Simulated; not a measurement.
# C5H4F4, r2SCAN: a self-consistent calculation at fixed positions

Program: an electronic-structure code (development build), plane waves with its own PAW datasets. The system is an isolated atom, molecule or cluster in a periodic box.

## Input

Lengths are in Å, energies in eV and positions fractional. Keys for the starting density, mixing and convergence are left out.

```yaml
crystal:
  lattice:
    - [11.953081, 0.0, 0.0]
    - [0.0, 13.356468, 0.0]
    - [0.0, 0.0, 13.828767]
  atoms:
    - { symbol: C, position: [0.57504319, 0.372672521, 0.362893094] }
    - { symbol: C, position: [0.517808049, 0.418086323, 0.41756677] }
    - { symbol: C, position: [0.43785468, 0.472992234, 0.484457693] }
    - { symbol: C, position: [0.515046716, 0.540015886, 0.547894466] }
    - { symbol: C, position: [0.434334006, 0.599744578, 0.617806102] }
    - { symbol: H, position: [0.631637929, 0.329657626, 0.318398723] }
    - { symbol: H, position: [0.38137912, 0.517210701, 0.442074637] }
    - { symbol: H, position: [0.397633214, 0.423880653, 0.531760217] }
    - { symbol: F, position: [0.565764582, 0.612021656, 0.496017592] }
    - { symbol: F, position: [0.584840523, 0.491858764, 0.601443488] }
    - { symbol: F, position: [0.391118232, 0.540619425, 0.681601277] }
    - { symbol: H, position: [0.368362071, 0.638532209, 0.577081685] }
    - { symbol: F, position: [0.492488653, 0.670342374, 0.661066375] }
kpoints:
  mp_grid: { grid: [1, 1, 1], shift: [0.0, 0.0, 0.0] }
magnetization:
  spin_polarized: false
scf:
  occupations: { method: gaussian, width: 0.0162 }
  lower_state_search: "off"
hamiltonian:
  pseudopotentials: { kind: paw }
  xc: r2scan
basis:
  ecutwfc: 500
```

## Result

- Free energy: -4556.4958 eV per cell, -350.4997 eV per atom (its zero depends on the PAW datasets)
- Energy extrapolated to zero smearing: -4556.4958 eV per cell
- Valence electrons: 52
- k-points at the start of the run: 1
- Spin: not polarised

Electrons near each atom are the smooth valence density's integral over a sphere (radii in Å: C 1.06, H 0.66, F 0.96). The spheres may overlap, only waves up to 11 Å⁻¹ are summed, and the values aren't ionic charges.

| Atom | Electrons |
|---|---|
| C 1 | 4.55 |
| C 2 | 4.59 |
| C 3 | 4.70 |
| C 4 | 5.55 |
| C 5 | 5.67 |
| H 6 | 0.84 |
| H 7 | 0.89 |
| H 8 | 0.93 |
| F 9 | 6.89 |
| F 10 | 6.95 |
| F 11 | 6.95 |
| H 12 | 0.90 |
| F 13 | 6.92 |

Long-wave Fourier components of the smooth valence density, as its integral over the cell times exp(-iG·r), in electrons:

| h k l | d, Å | Re | Im |
|---|---|---|---|
| 0 0 1 | 13.829 | -38.4 | 14.0 |
| 0 1 0 | 13.357 | -41.8 | 9.37 |
| 1 0 0 | 11.953 | -45.4 | 0.06 |
| 0 1 1 | 9.607 | 19.4 | -17.9 |
| 0 1 -1 | 9.607 | 43.6 | 5.08 |
| 1 0 1 | 9.043 | 39.1 | -13.7 |
| 1 0 -1 | 9.043 | 28.6 | 10.6 |
| 1 1 0 | 8.907 | 38.9 | -8.14 |
| 1 -1 0 | 8.907 | 33.7 | 9.36 |
| 1 1 1 | 7.488 | -21.4 | 17.1 |
| 1 1 -1 | 7.488 | -35.3 | -3.28 |
| 1 -1 1 | 7.488 | -41.6 | 4.02 |
| 1 -1 -1 | 7.488 | -12.2 | -13.9 |
| 0 0 2 | 6.914 | 10.7 | -14.9 |

This state isn't known to be the ground state.
